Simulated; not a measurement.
# Fe2Cr4O8, r2SCAN: a self-consistent calculation at fixed positions

Program: an electronic-structure code (development build), plane waves with its own PAW datasets. The cell is strained, with displaced atoms. It was generated, and needn't be a real material.

## Input

Lengths are in Å, energies in eV and positions fractional. Keys for the starting density, mixing and convergence are left out.

```yaml
crystal:
  lattice:
    - [-0.041061, 4.080952, 4.097074]
    - [3.991412, -0.002599, 4.058612]
    - [3.972701, 4.023779, 0.016112]
  atoms:
    - { symbol: Fe, position: [0.118433, 0.113627, 0.136682] }
    - { symbol: Fe, position: [0.882577, 0.880744, 0.885054] }
    - { symbol: Cr, position: [0.502882, 0.493031, 0.491795] }
    - { symbol: Cr, position: [0.994283, 0.506957, 0.492351] }
    - { symbol: Cr, position: [0.518157, 0.483081, 0.995118] }
    - { symbol: Cr, position: [0.507878, 0.992098, 0.498815] }
    - { symbol: O, position: [0.247797, 0.266847, 0.28814] }
    - { symbol: O, position: [0.310218, 0.717401, 0.740208] }
    - { symbol: O, position: [0.252875, 0.288447, 0.699564] }
    - { symbol: O, position: [0.742475, 0.303601, 0.722413] }
    - { symbol: O, position: [0.70015, 0.251384, 0.271122] }
    - { symbol: O, position: [0.723629, 0.769965, 0.740108] }
    - { symbol: O, position: [0.269216, 0.715867, 0.27112] }
    - { symbol: O, position: [0.748791, 0.723145, 0.286327] }
kpoints:
  mp_grid: { grid: [4, 4, 4], shift: [0.0, 0.0, 0.0] }
magnetization:
  spin_polarized: false
scf:
  occupations: { method: fermi_dirac }
  lower_state_search: "off"
hamiltonian:
  pseudopotentials: { kind: paw }
  xc: r2scan
basis:
  ecutwfc: 500
```

## Result

- Free energy: -27047.2288 eV per cell, -1931.9449 eV per atom (its zero depends on the PAW datasets)
- Energy extrapolated to zero smearing: -27046.9170 eV per cell
- Valence electrons: 136
- k-points at the start of the run: 36
- Spin: not polarised

Electrons near each atom are the smooth valence density's integral over a sphere (radii in Å: Fe 1.40, Cr 1.40, O 0.95). The spheres may overlap, only waves up to 11 Å⁻¹ are summed, and the values aren't ionic charges.

| Atom | Electrons |
|---|---|
| Fe 1 | 15.98 |
| Fe 2 | 16.07 |
| Cr 3 | 15.13 |
| Cr 4 | 15.13 |
| Cr 5 | 14.77 |
| Cr 6 | 14.90 |
| O 7 | 5.85 |
| O 8 | 5.85 |
| O 9 | 5.83 |
| O 10 | 5.90 |
| O 11 | 5.91 |
| O 12 | 5.80 |
| O 13 | 5.85 |
| O 14 | 5.89 |

Long-wave Fourier components of the smooth valence density, as the integral over the cell of the density times exp(-iG·r), in electrons:

| h k l | d, Å | Re | Im |
|---|---|---|---|
| 1 0 0 | 4.720 | -8.33 | 2.50 |
| 0 1 0 | 4.661 | -8.76 | -0.14 |
| 1 1 1 | 4.655 | 10.4 | 0.58 |
| 0 0 1 | 4.631 | -11.0 | -2.13 |
| 1 1 0 | 4.069 | 2.27 | 0.67 |
| 1 0 1 | 4.053 | 0.93 | -0.31 |
| 0 1 1 | 4.002 | 1.74 | 0.00 |
| 2 1 1 | 2.891 | -23.4 | 4.52 |
| 1 -1 0 | 2.869 | 23.2 | 0.06 |
| 1 0 -1 | 2.861 | 23.1 | 3.16 |
| 0 1 -1 | 2.853 | 23.6 | 2.16 |
| 1 2 1 | 2.846 | -22.6 | -2.67 |
| 1 1 2 | 2.827 | -22.9 | 2.68 |
| 2 1 0 | 2.465 | -28.8 | -0.11 |

This state isn't known to be the ground state. Spin polarisation was switched off, and a magnetic state may lie much lower.
